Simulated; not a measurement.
# TiCo3, a composed functional: a self-consistent calculation at fixed positions

Program: an electronic-structure code (development build), plane waves with its own PAW datasets. The cell is a known structure type with other elements put in, then strained and with its atoms displaced. It was generated, and needn't be a real material.

## Input

Lengths are in Å, energies in eV and positions fractional. Keys for the starting density, mixing and convergence are left out.

```yaml
crystal:
  lattice:
    - [3.510894, 0.005955, 0.012221]
    - [0.005955, 3.400413, -0.060309]
    - [0.012221, -0.060309, 3.525416]
  atoms:
    - { symbol: Ti, position: [0.004674, 0.948956, 0.020533] }
    - { symbol: Co, position: [0.026745, 0.489978, 0.488377] }
    - { symbol: Co, position: [0.490606, 0.957923, 0.542535] }
    - { symbol: Co, position: [0.521589, 0.508183, 0.986369] }
kpoints:
  mp_grid: { grid: [5, 5, 5], shift: [0.5, 0.5, 0.5] }
magnetization:
  spin_polarized: false
scf:
  occupations: { method: fermi_dirac }
  lower_state_search: "off"
hamiltonian:
  pseudopotentials: { kind: paw }
  xc: { exchange: { b88: 0.53, rpw86: 0.47 }, correlation: pbe }
basis:
  ecutwfc: 420
```

## Result

- Free energy: -17940.4139 eV per cell, -4485.1035 eV per atom (its zero depends on the PAW datasets)
- Energy extrapolated to zero smearing: -17940.3347 eV per cell
- Valence electrons: 63
- k-points at the start of the run: 63
- Spin: not polarised

Electrons near each atom are the smooth valence density's integral over a sphere (radii in Å: Ti 1.40, Co 1.39). The spheres may overlap, only waves up to 11 Å⁻¹ are summed, and the values aren't ionic charges.

| Atom | Electrons |
|---|---|
| Ti 1 | 11.83 |
| Co 2 | 17.43 |
| Co 3 | 17.41 |
| Co 4 | 17.48 |

Long-wave Fourier components of the smooth valence density, as its integral over the cell times exp(-iG·r), in electrons:

| h k l | d, Å | Re | Im |
|---|---|---|---|
| 0 0 1 | 3.524 | -4.93 | 2.70 |
| 1 0 0 | 3.511 | -5.37 | -1.48 |
| 0 1 0 | 3.399 | -6.17 | 5.93 |
| 1 0 1 | 2.496 | -5.38 | -1.69 |
| 0 1 -1 | 2.490 | -4.06 | -1.60 |
| 1 0 -1 | 2.478 | -5.14 | 9.43 |
| 1 1 0 | 2.446 | -4.90 | -2.71 |
| 1 -1 0 | 2.438 | -4.97 | 1.80 |
| 0 1 1 | 2.405 | -5.28 | 2.32 |
| 1 -1 1 | 2.033 | 32.2 | -8.17 |
| 1 1 -1 | 2.029 | 31.3 | 3.05 |
| 1 1 1 | 1.991 | 33.1 | 0.03 |
| 1 -1 -1 | 1.977 | 32.3 | -4.86 |
| 0 0 2 | 1.762 | 27.9 | -2.64 |

This state isn't known to be the ground state.
